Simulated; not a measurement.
# NaZn4Sb3, PBE: a self-consistent calculation at fixed positions

Program: an electronic-structure code (development build), plane waves with its own PAW datasets. The cell is a known structure type with other elements put in, then strained and with its atoms displaced. It was generated, and needn't be a real material.

## Input

Lengths are in Å, energies in eV and positions fractional. Keys for the starting density, mixing and convergence are left out.

```yaml
crystal:
  lattice:
    - [2.109156, 3.741394, 0.072881]
    - [-2.181337, 3.783068, 0.077516]
    - [0.011882, -2.28004, 11.378174]
  atoms:
    - { symbol: Na, position: [0.537866, 0.477281, 0.487032] }
    - { symbol: Zn, position: [0.089532, 0.080793, 0.286842] }
    - { symbol: Zn, position: [0.934157, 0.894756, 0.73457] }
    - { symbol: Zn, position: [0.301125, 0.286695, 0.907093] }
    - { symbol: Zn, position: [0.735276, 0.707974, 0.096337] }
    - { symbol: Sb, position: [0.207721, 0.185528, 0.693145] }
    - { symbol: Sb, position: [0.779009, 0.794024, 0.33446] }
    - { symbol: Sb, position: [0.981881, 0.009045, 0.998451] }
kpoints:
  mp_grid: { grid: [5, 5, 2], shift: [0.0, 0.5, 0.5] }
magnetization:
  spin_polarized: false
scf:
  occupations: { method: fermi_dirac }
  lower_state_search: "off"
hamiltonian:
  pseudopotentials: { kind: paw }
  xc: pbe
basis:
  ecutwfc: 420
```

## Result

- Free energy: -34215.5940 eV per cell, -4276.9493 eV per atom (its zero depends on the PAW datasets)
- Energy extrapolated to zero smearing: -34215.5769 eV per cell
- Valence electrons: 102
- k-points at the start of the run: 25
- Spin: not polarised

Electrons near each atom are the smooth valence density's integral over a sphere (radii in Å: Na 1.40, Zn 1.40, Sb 1.40). The spheres may overlap, only waves up to 11 Å⁻¹ are summed, and the values aren't ionic charges.

| Atom | Electrons |
|---|---|
| Na 1 | 8.29 |
| Zn 2 | 11.36 |
| Zn 3 | 11.46 |
| Zn 4 | 11.38 |
| Zn 5 | 11.20 |
| Sb 6 | 13.44 |
| Sb 7 | 13.37 |
| Sb 8 | 13.30 |

Long-wave Fourier components of the smooth valence density, as its integral over the cell times exp(-iG·r), in electrons:

| h k l | d, Å | Re | Im |
|---|---|---|---|
| 0 0 1 | 11.421 | 8.84 | 0.55 |
| 0 0 2 | 5.711 | -7.33 | 6.86 |
| 0 0 3 | 3.807 | 28.2 | -8.43 |
| 0 1 0 | 3.744 | 21.3 | -0.06 |
| 1 1 -1 | 3.721 | 6.32 | 3.13 |
| 1 1 0 | 3.703 | -7.79 | -0.29 |
| 1 0 0 | 3.682 | 20.5 | 2.29 |
| 0 1 -1 | 3.654 | -9.26 | -2.65 |
| 1 0 -1 | 3.599 | -10.2 | -2.41 |
| 0 1 1 | 3.468 | 24.7 | 0.70 |
| 1 0 1 | 3.416 | 28.0 | 0.13 |
| 1 1 -2 | 3.393 | 22.6 | 1.83 |
| 1 1 1 | 3.353 | -15.0 | 4.07 |
| 0 1 -2 | 3.265 | -21.8 | -2.49 |

This state isn't known to be the ground state.
